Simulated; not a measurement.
# BO4GeLi, a composed functional: a self-consistent calculation at fixed positions

Program: an electronic-structure code (development build), plane waves with its own PAW datasets. The cell is disordered. It was generated, and needn't be a real material.

## Input

Lengths are in Å, energies in eV and positions fractional. Keys for the starting density, mixing and convergence are left out.

```yaml
crystal:
  lattice:
    - [4.334027, 0.736394, 0.298651]
    - [0.131898, 3.949684, 0.260087]
    - [-0.351374, -0.215333, 4.204084]
  atoms:
    - { symbol: B, position: [0.438893, 0.036138, 0.91976] }
    - { symbol: O, position: [0.063955, 0.860609, 0.58791] }
    - { symbol: O, position: [0.623501, 0.619012, 0.516827] }
    - { symbol: O, position: [0.741716, 0.959924, 0.285906] }
    - { symbol: O, position: [0.236948, 0.629769, 0.958061] }
    - { symbol: Ge, position: [0.256891, 0.3165, 0.42928] }
    - { symbol: Li, position: [0.774466, 0.450083, 0.016829] }
kpoints:
  mp_grid: { grid: [4, 5, 4], shift: [0.0, 0.0, 0.5] }
magnetization:
  spin_polarized: false
scf:
  occupations: { method: fermi_dirac }
  lower_state_search: "off"
hamiltonian:
  pseudopotentials: { kind: paw }
  xc:
    exchange: { pbe: { weight: 1.0, kappa: 1.29, mu: 0.1415 } }
    correlation: lyp
basis:
  ecutwfc: 420
```

## Result

- Free energy: -6852.9668 eV per cell, -978.9953 eV per atom (its zero depends on the PAW datasets)
- Energy extrapolated to zero smearing: -6852.9245 eV per cell
- Valence electrons: 44
- k-points at the start of the run: 40
- Spin: not polarised

Electrons near each atom are the smooth valence density's integral over a sphere (radii in Å: B 1.15, O 0.95, Ge 1.40, Li 1.40). The spheres may overlap, only waves up to 11 Å⁻¹ are summed, and the values aren't ionic charges.

| Atom | Electrons |
|---|---|
| B 1 | 2.19 |
| O 2 | 5.39 |
| O 3 | 5.40 |
| O 4 | 5.39 |
| O 5 | 5.43 |
| Ge 6 | 12.68 |
| Li 7 | 2.85 |

Long-wave Fourier components of the smooth valence density, as the integral over the cell of the density times exp(-iG·r), in electrons:

| h k l | d, Å | Re | Im |
|---|---|---|---|
| 1 0 0 | 4.312 | -0.71 | -8.17 |
| 0 0 1 | 4.223 | -11.9 | -4.54 |
| 0 1 0 | 3.877 | -3.87 | 1.13 |
| 1 1 0 | 3.229 | -3.91 | 7.62 |
| 1 0 -1 | 3.057 | -2.36 | 1.63 |
| 1 0 1 | 2.979 | 1.97 | 4.92 |
| 0 1 1 | 2.880 | -5.68 | 2.84 |
| 0 1 -1 | 2.832 | 4.99 | 5.37 |
| 1 -1 0 | 2.628 | 9.56 | 3.47 |
| 1 1 -1 | 2.572 | 2.33 | -7.23 |
| 1 1 1 | 2.559 | 9.98 | 5.66 |
| 1 -1 -1 | 2.259 | -20.3 | 3.53 |
| 1 -1 1 | 2.205 | -8.76 | -3.75 |
| 2 0 0 | 2.156 | -12.9 | -4.80 |

This state isn't known to be the ground state.
